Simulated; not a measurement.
# La2Ge2Rh2, r2SCAN +U: a self-consistent calculation at fixed positions

Program: an electronic-structure code (development build), plane waves with its own PAW datasets. The cell is a known structure type with other elements put in, at an estimated volume. It was generated, and needn't be a real material.

## Input

Lengths are in Å, energies in eV and positions fractional. Keys for the starting density, mixing and convergence are left out.

```yaml
crystal:
  lattice:
    - [0.0, 4.316916, 0.0]
    - [4.316916, 0.0, 0.0]
    - [2.158458, 2.158458, -7.381369]
  atoms:
    - { symbol: La, position: [0.0, 0.0, 0.0] }
    - { symbol: La, position: [0.75, 0.25, 0.5] }
    - { symbol: Ge, position: [0.416, 0.416, 0.168] }
    - { symbol: Ge, position: [0.166, 0.666, 0.668] }
    - { symbol: Rh, position: [0.5823, 0.5823, 0.8354] }
    - { symbol: Rh, position: [0.3323, 0.8323, 0.3354] }
kpoints:
  mp_grid: { grid: [4, 4, 3], shift: [0.0, 0.0, 0.5] }
magnetization:
  spin_polarized: false
scf:
  occupations: { method: fermi_dirac, width: 0.0304 }
  lower_state_search: "off"
hamiltonian:
  pseudopotentials: { kind: paw }
  xc: r2scan
  hubbard:
    projectors: all-electron-ortho-atomic
    sites: [{ species: Rh, l: d, u_eff: 2.56 }]
basis:
  ecutwfc: 500
```

## Result

- Free energy: -33968.1033 eV per cell, -5661.3506 eV per atom (its zero depends on the PAW datasets)
- Energy extrapolated to zero smearing: -33968.0939 eV per cell
- Valence electrons: 84
- k-points at the start of the run: 17
- Spin: not polarised

Electrons near each atom are the smooth valence density's integral over a sphere (radii in Å: La 1.40, Ge 1.40, Rh 1.40). The spheres may overlap, only waves up to 11 Å⁻¹ are summed, and the values aren't ionic charges.

| Atom | Electrons |
|---|---|
| La 1 | 8.12 |
| La 2 | 8.12 |
| Ge 3 | 13.19 |
| Ge 4 | 13.19 |
| Rh 5 | 16.47 |
| Rh 6 | 16.47 |

Eigenvalues of the Hubbard occupation matrices (for one spin):

- Rh 5 4d: 0.80 0.83 0.87 0.88 0.89
- Rh 6 4d: 0.80 0.83 0.87 0.88 0.89

Long-wave Fourier components of the smooth valence density, as the integral over the cell of the density times exp(-iG·r), in electrons:

| h k l | d, Å | Re | Im |
|---|---|---|---|
| 0 1 0 | 4.143 | -14.4 | 16.1 |
| 0 1 1 | 4.143 | -14.4 | -16.1 |
| 1 0 0 | 4.143 | -16.1 | -14.4 |
| 1 0 1 | 4.143 | -16.1 | 14.4 |
| 0 0 2 | 3.691 | -12.3 | 3.55 |
| 0 1 2 | 3.245 | 3.01 | -5.79 |
| 0 1 -1 | 3.245 | 3.01 | 5.79 |
| 1 0 2 | 3.245 | 5.79 | 3.01 |
| 1 0 -1 | 3.245 | 5.79 | -3.01 |
| 1 1 0 | 2.821 | 26.7 | -1.28 |
| 1 1 2 | 2.821 | 26.7 | 1.28 |
| 1 -1 1 | 2.821 | 26.7 | 1.29 |
| 1 -1 -1 | 2.821 | 26.7 | -1.29 |
| 0 1 3 | 2.437 | 17.9 | 16.9 |

This state isn't known to be the ground state.
